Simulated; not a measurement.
# K4O5Cs2Ni2, PBE +U: a self-consistent calculation at fixed positions

Program: an electronic-structure code (development build), plane waves with its own PAW datasets. The cell is a slab in vacuum. It was generated, and needn't be a real material.

## Input

Lengths are in Å, energies in eV and positions fractional. Keys for the starting density, mixing and convergence are left out.

```yaml
crystal:
  lattice:
    - [6.996613, 0.0, 0.0]
    - [-3.257298, 9.352621, 0.0]
    - [0.0, 0.0, 21.32440874]
  atoms:
    - { symbol: K, position: [0.671726, 0.180738, 0.47999029] }
    - { symbol: K, position: [0.960892, 0.409318, 0.60139575] }
    - { symbol: O, position: [0.341972, 0.574779, 0.57479545] }
    - { symbol: O, position: [0.918337, 0.13737, 0.57392417] }
    - { symbol: O, position: [0.274117, 0.992773, 0.51694194] }
    - { symbol: O, position: [0.719308, 0.456409, 0.50439995] }
    - { symbol: Cs, position: [0.233868, 0.323618, 0.46099645] }
    - { symbol: Cs, position: [0.665481, 0.819452, 0.39860425] }
    - { symbol: Ni, position: [0.024091, 0.966735, 0.54473054] }
    - { symbol: Ni, position: [0.621392, 0.613018, 0.53714897] }
    - { symbol: O, position: [0.840632, 0.795466, 0.5372998] }
    - { symbol: K, position: [0.112742, 0.694655, 0.48361963] }
    - { symbol: K, position: [0.493465, 0.899642, 0.59531731] }
  symmetry: { detect: false, time_reversal: true }
kpoints:
  mp_grid: { grid: [3, 2, 1], shift: [0.5, 0.5, 0.0] }
magnetization:
  spin_polarized: true
scf:
  occupations: { method: fermi_dirac }
  lower_state_search: "off"
hamiltonian:
  pseudopotentials: { kind: paw }
  xc: pbe
  hubbard:
    projectors: all-electron-ortho-atomic
    sites: [{ species: Ni, l: d, u_eff: 6.89 }]
efield:
  axis: 3
  dipole_correction: true
basis:
  ecutwfc: 420
```

## Result

- Free energy: -32002.2158 eV per cell, -2461.7089 eV per atom (its zero depends on the PAW datasets)
- Energy extrapolated to zero smearing: -32002.1117 eV per cell
- Valence electrons: 120
- k-points at the start of the run: 3
- Spin: collinear
- Total spin moment of the cell: about -0.2 μB

Electrons near each atom are the smooth valence density's integral over a sphere (radii in Å: K 1.40, O 0.95, Cs 1.40, Ni 1.38). The spheres may overlap, only waves up to 11 Å⁻¹ are summed, and the values aren't ionic charges. The spin moments are the program's own, from other spheres that don't overlap.

| Atom | Electrons | Spin moment, μB |
|---|---|---|
| K 1 | 7.84 | 0.00 |
| K 2 | 7.84 | 0.00 |
| O 3 | 5.46 | 0.09 |
| O 4 | 5.44 | -0.24 |
| O 5 | 5.58 | -0.13 |
| O 6 | 5.49 | 0.06 |
| Cs 7 | 6.68 | 0.00 |
| Cs 8 | 6.66 | 0.00 |
| Ni 9 | 18.05 | -1.52 |
| Ni 10 | 17.35 | 1.62 |
| O 11 | 5.67 | -0.02 |
| K 12 | 7.84 | 0.00 |
| K 13 | 7.82 | 0.00 |

Long-wave Fourier components of the smooth valence density, as its integral over the cell times exp(-iG·r), in electrons:

| h k l | d, Å | Re | Im |
|---|---|---|---|
| 0 0 1 | 21.324 | -111 | 17.8 |
| 0 0 2 | 10.662 | 86.5 | -32.1 |
| 0 1 0 | 9.353 | 4.37 | 18.1 |
| 0 1 1 | 8.565 | -5.66 | -16.2 |
| 0 1 -1 | 8.565 | -1.92 | -16.7 |
| 0 0 3 | 7.108 | -55.9 | 40.0 |
| 0 1 2 | 7.031 | 7.54 | 10.9 |
| 0 1 -2 | 7.031 | -2.95 | 13.9 |
| 1 0 0 | 6.607 | 6.74 | 14.2 |
| 1 -1 0 | 6.497 | 20.0 | 3.19 |
| 1 0 1 | 6.311 | -7.11 | -7.71 |
| 1 0 -1 | 6.311 | -6.17 | -17.8 |
| 1 -1 1 | 6.215 | -22.6 | 0.77 |
| 1 -1 -1 | 6.215 | -17.5 | -0.25 |

This state isn't known to be the ground state.
